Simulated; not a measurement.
# Ho4Si2S10, PBE: a self-consistent calculation at fixed positions

Program: an electronic-structure code (development build), plane waves with its own PAW datasets. The cell is a slab in vacuum. It was generated, and needn't be a real material.

## Input

Lengths are in Å, energies in eV and positions fractional. Keys for the starting density, mixing and convergence are left out.

```yaml
crystal:
  lattice:
    - [7.434923, 0.0, 0.0]
    - [0.079993, -3.80753, 0.0]
    - [0.0, 0.0, 23.207179]
  atoms:
    - { symbol: Ho, position: [0.444616, 0.552576, 0.092566] }
    - { symbol: Ho, position: [0.565622, 0.534649, 0.402365] }
    - { symbol: Ho, position: [0.941119, 0.48611, 0.17315] }
    - { symbol: Ho, position: [0.082491, 0.546697, 0.319224] }
    - { symbol: Si, position: [0.00225, 0.963215, 0.015318] }
    - { symbol: Si, position: [0.512257, 0.027495, 0.244341] }
    - { symbol: S, position: [0.815161, 0.473444, 0.051487] }
    - { symbol: S, position: [0.180133, 0.537421, 0.437766] }
    - { symbol: S, position: [0.309591, 0.536817, 0.210528] }
    - { symbol: S, position: [0.695998, 0.543101, 0.283902] }
    - { symbol: S, position: [0.166978, 0.015434, 0.102587] }
    - { symbol: S, position: [0.853931, 0.01471, 0.379807] }
    - { symbol: S, position: [0.647034, 0.020074, 0.143653] }
    - { symbol: S, position: [0.344574, 0.036262, 0.346744] }
    - { symbol: S, position: [0.505726, 0.017354, 0.019437] }
    - { symbol: S, position: [0.013523, 0.032688, 0.253643] }
kpoints:
  mp_grid: { grid: [3, 5, 1], shift: [0.5, 0.5, 0.0] }
magnetization:
  spin_polarized: false
scf:
  occupations: { method: fermi_dirac }
  lower_state_search: "off"
hamiltonian:
  pseudopotentials: { kind: paw }
  xc: pbe
basis:
  ecutwfc: 420
```

## Result

- Free energy: -55574.0403 eV per cell, -3473.3775 eV per atom (its zero depends on the PAW datasets)
- Energy extrapolated to zero smearing: -55572.6999 eV per cell
- Valence electrons: 152
- k-points at the start of the run: 8
- Spin: not polarised

Electrons near each atom are the smooth valence density's integral over a sphere (radii in Å: Ho 1.40, Si 1.40, S 1.32). The spheres may overlap, only waves up to 11 Å⁻¹ are summed, and the values aren't ionic charges.

| Atom | Electrons |
|---|---|
| Ho 1 | 19.08 |
| Ho 2 | 18.85 |
| Ho 3 | 18.91 |
| Ho 4 | 19.10 |
| Si 5 | 2.90 |
| Si 6 | 2.99 |
| S 7 | 5.22 |
| S 8 | 5.00 |
| S 9 | 5.27 |
| S 10 | 5.24 |
| S 11 | 5.36 |
| S 12 | 5.18 |
| S 13 | 5.35 |
| S 14 | 5.29 |
| S 15 | 5.20 |
| S 16 | 5.52 |

Long-wave Fourier components of the smooth valence density, as its integral over the cell times exp(-iG·r), in electrons:

| h k l | d, Å | Re | Im |
|---|---|---|---|
| 0 0 1 | 23.207 | 12.1 | -104 |
| 0 0 2 | 11.604 | -12.9 | -2.46 |
| 0 0 3 | 7.736 | 11.8 | -38.1 |
| 1 0 0 | 7.433 | -0.55 | -2.10 |
| 1 0 1 | 7.079 | -4.94 | -8.58 |
| 1 0 -1 | 7.079 | -0.59 | 10.4 |
| 1 0 2 | 6.259 | -26.8 | 2.80 |
| 1 0 -2 | 6.259 | -29.3 | 1.36 |
| 0 0 4 | 5.802 | -31.5 | -8.36 |
| 1 0 3 | 5.360 | -1.39 | 27.4 |
| 1 0 -3 | 5.360 | -4.60 | -38.2 |
| 0 0 5 | 4.641 | 2.72 | 7.06 |
| 1 0 4 | 4.574 | -0.96 | 0.80 |
| 1 0 -4 | 4.574 | 28.4 | -3.47 |

This state isn't known to be the ground state.
